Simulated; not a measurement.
# Cd2C2S6, a composed functional: a self-consistent calculation at fixed positions

Program: an electronic-structure code (development build), plane waves with its own PAW datasets. The cell is a known structure type with other elements put in, then strained and with its atoms displaced. It was generated, and needn't be a real material.

## Input

Lengths are in Å, energies in eV and positions fractional. Keys for the starting density, mixing and convergence are left out.

```yaml
crystal:
  lattice:
    - [3.055863, 5.248985, -0.016653]
    - [-3.033113, 5.23585, 0.037004]
    - [-3.096704, 1.753166, 6.294672]
  atoms:
    - { symbol: Cd, position: [0.349491, 0.343813, 0.988192] }
    - { symbol: Cd, position: [0.652428, 0.66467, 0.017094] }
    - { symbol: C, position: [0.045708, 0.898257, 0.157774] }
    - { symbol: C, position: [0.933308, 0.124473, 0.839563] }
    - { symbol: S, position: [0.761545, 0.144179, 0.243838] }
    - { symbol: S, position: [0.098301, 0.494305, 0.267193] }
    - { symbol: S, position: [0.389177, 0.841307, 0.271075] }
    - { symbol: S, position: [0.239795, 0.874403, 0.731573] }
    - { symbol: S, position: [0.906547, 0.490029, 0.745642] }
    - { symbol: S, position: [0.599247, 0.154699, 0.732811] }
kpoints:
  mp_grid: { grid: [4, 4, 3], shift: [0.0, 0.0, 0.0] }
magnetization:
  spin_polarized: false
scf:
  occupations: { method: fermi_dirac, width: 0.0386 }
  lower_state_search: "off"
hamiltonian:
  pseudopotentials: { kind: paw }
  xc: { exchange: { pbe: 0.61, rpw86: 0.39 }, correlation: pbe }
basis:
  ecutwfc: 420
```

## Result

- Free energy: -22491.5655 eV per cell, -2249.1566 eV per atom (its zero depends on the PAW datasets)
- Energy extrapolated to zero smearing: -22491.5414 eV per cell
- Valence electrons: 84
- k-points at the start of the run: 26
- Spin: not polarised

Electrons near each atom are the smooth valence density's integral over a sphere (radii in Å: Cd 1.40, C 1.06, S 1.32). The spheres may overlap, only waves up to 11 Å⁻¹ are summed, and the values aren't ionic charges.

| Atom | Electrons |
|---|---|
| Cd 1 | 18.77 |
| Cd 2 | 18.78 |
| C 3 | 3.48 |
| C 4 | 3.45 |
| S 5 | 5.31 |
| S 6 | 5.13 |
| S 7 | 5.16 |
| S 8 | 5.13 |
| S 9 | 5.23 |
| S 10 | 5.15 |

Long-wave Fourier components of the smooth valence density, as its integral over the cell times exp(-iG·r), in electrons:

| h k l | d, Å | Re | Im |
|---|---|---|---|
| 0 0 1 | 6.264 | 37.1 | -0.55 |
| 0 1 1 | 5.084 | -8.79 | 0.17 |
| 1 0 0 | 5.061 | -12.9 | 0.14 |
| 1 1 0 | 5.044 | -6.51 | -0.26 |
| 1 0 -1 | 4.626 | -14.9 | 1.12 |
| 1 1 1 | 4.586 | -8.61 | 0.49 |
| 0 1 0 | 4.553 | -11.2 | -0.52 |
| 0 1 2 | 3.533 | -11.8 | 0.07 |
| 1 1 -1 | 3.492 | -8.64 | 0.81 |
| 1 0 1 | 3.485 | -14.6 | 1.00 |
| 0 0 2 | 3.132 | 9.41 | -1.20 |
| 1 0 -2 | 3.080 | -21.2 | -0.64 |
| 1 1 2 | 3.060 | -14.6 | 0.43 |
| 1 -1 -1 | 3.044 | 23.9 | 1.62 |

This state isn't known to be the ground state.
